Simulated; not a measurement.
# Pr3Li3Sn3, PBE +U: a self-consistent calculation at fixed positions

Program: an electronic-structure code (development build), plane waves with its own PAW datasets. The cell is a known structure type with other elements put in, at an estimated volume. It was generated, and needn't be a real material.

## Input

Lengths are in Å, energies in eV and positions fractional. Keys for the starting density, mixing and convergence are left out.

```yaml
crystal:
  lattice:
    - [2.51455186, 4.35532765, 0.0]
    - [-2.51455186, 4.35532765, 0.0]
    - [0.0, 0.0, 11.16771694]
  atoms:
    - { symbol: Pr, position: [0.0, 0.0, 0.3334], spin: 2.0 }
    - { symbol: Pr, position: [0.0, 0.0, 0.6666], spin: 2.0 }
    - { symbol: Pr, position: [0.0, 0.0, 0.0], spin: 2.0 }
    - { symbol: Li, position: [0.3333, 0.3334, 0.196] }
    - { symbol: Li, position: [0.3334, 0.3333, 0.804] }
    - { symbol: Li, position: [0.6667, 0.6666, 0.5] }
    - { symbol: Sn, position: [0.6667, 0.6666, 0.1544] }
    - { symbol: Sn, position: [0.6666, 0.6667, 0.8456] }
    - { symbol: Sn, position: [0.3333, 0.3334, 0.5] }
kpoints:
  mp_grid: { grid: [4, 4, 2], shift: [0.0, 0.0, 0.5] }
magnetization:
  spin_polarized: true
scf:
  occupations: { method: cold, width: 0.0234 }
  lower_state_search: full
hamiltonian:
  pseudopotentials: { kind: paw }
  xc: pbe
  hubbard:
    projectors: all-electron-ortho-atomic
    sites: [{ species: Pr, l: f, u_eff: 5.59 }]
basis:
  ecutwfc: 420
```

## Result

- Free energy: -39493.7977 eV per cell, -4388.1997 eV per atom (its zero depends on the PAW datasets)
- Energy extrapolated to zero smearing: -39493.7977 eV per cell
- Valence electrons: 90
- k-points at the start of the run: 16
- Spin: collinear
- Total spin moment of the cell: about 2.0 μB

Electrons near each atom are the smooth valence density's integral over a sphere (radii in Å: Pr 1.40, Li 1.40, Sn 1.40). The spheres may overlap, only waves up to 11 Å⁻¹ are summed, and the values aren't ionic charges. The spin moments are the program's own, from other spheres that don't overlap.

| Atom | Electrons | Spin moment, μB |
|---|---|---|
| Pr 1 | 10.31 | -2.10 |
| Pr 2 | 10.31 | 2.07 |
| Pr 3 | 10.32 | 2.06 |
| Li 4 | 2.65 | -0.01 |
| Li 5 | 2.65 | 0.00 |
| Li 6 | 2.65 | 0.00 |
| Sn 7 | 12.27 | 0.00 |
| Sn 8 | 12.27 | -0.03 |
| Sn 9 | 12.29 | 0.00 |

Long-wave Fourier components of the smooth valence density, as the integral over the cell of the density times exp(-iG·r), in electrons:

| h k l | d, Å | Re | Im |
|---|---|---|---|
| 0 0 1 | 11.168 | 0.76 | 0.00 |
| 0 0 2 | 5.584 | 1.90 | 0.00 |
| 0 1 0 | 4.355 | 5.64 | 7.23 |
| 1 0 0 | 4.355 | 5.65 | 7.23 |
| 1 1 0 | 4.355 | 5.66 | -7.23 |
| 0 1 1 | 4.058 | -0.28 | 15.7 |
| 0 1 -1 | 4.058 | -0.27 | 15.7 |
| 1 0 1 | 4.058 | -0.28 | 15.7 |
| 1 0 -1 | 4.058 | -0.28 | 15.7 |
| 1 1 1 | 4.058 | -0.28 | -15.7 |
| 1 1 -1 | 4.058 | -0.28 | -15.7 |
| 0 0 3 | 3.723 | -12.9 | 0.00 |
| 0 1 2 | 3.434 | -0.67 | -9.18 |
| 0 1 -2 | 3.434 | -0.67 | -9.19 |

This state isn't known to be the ground state. An open f shell has many self-consistent states, and a run often ends in a higher one.
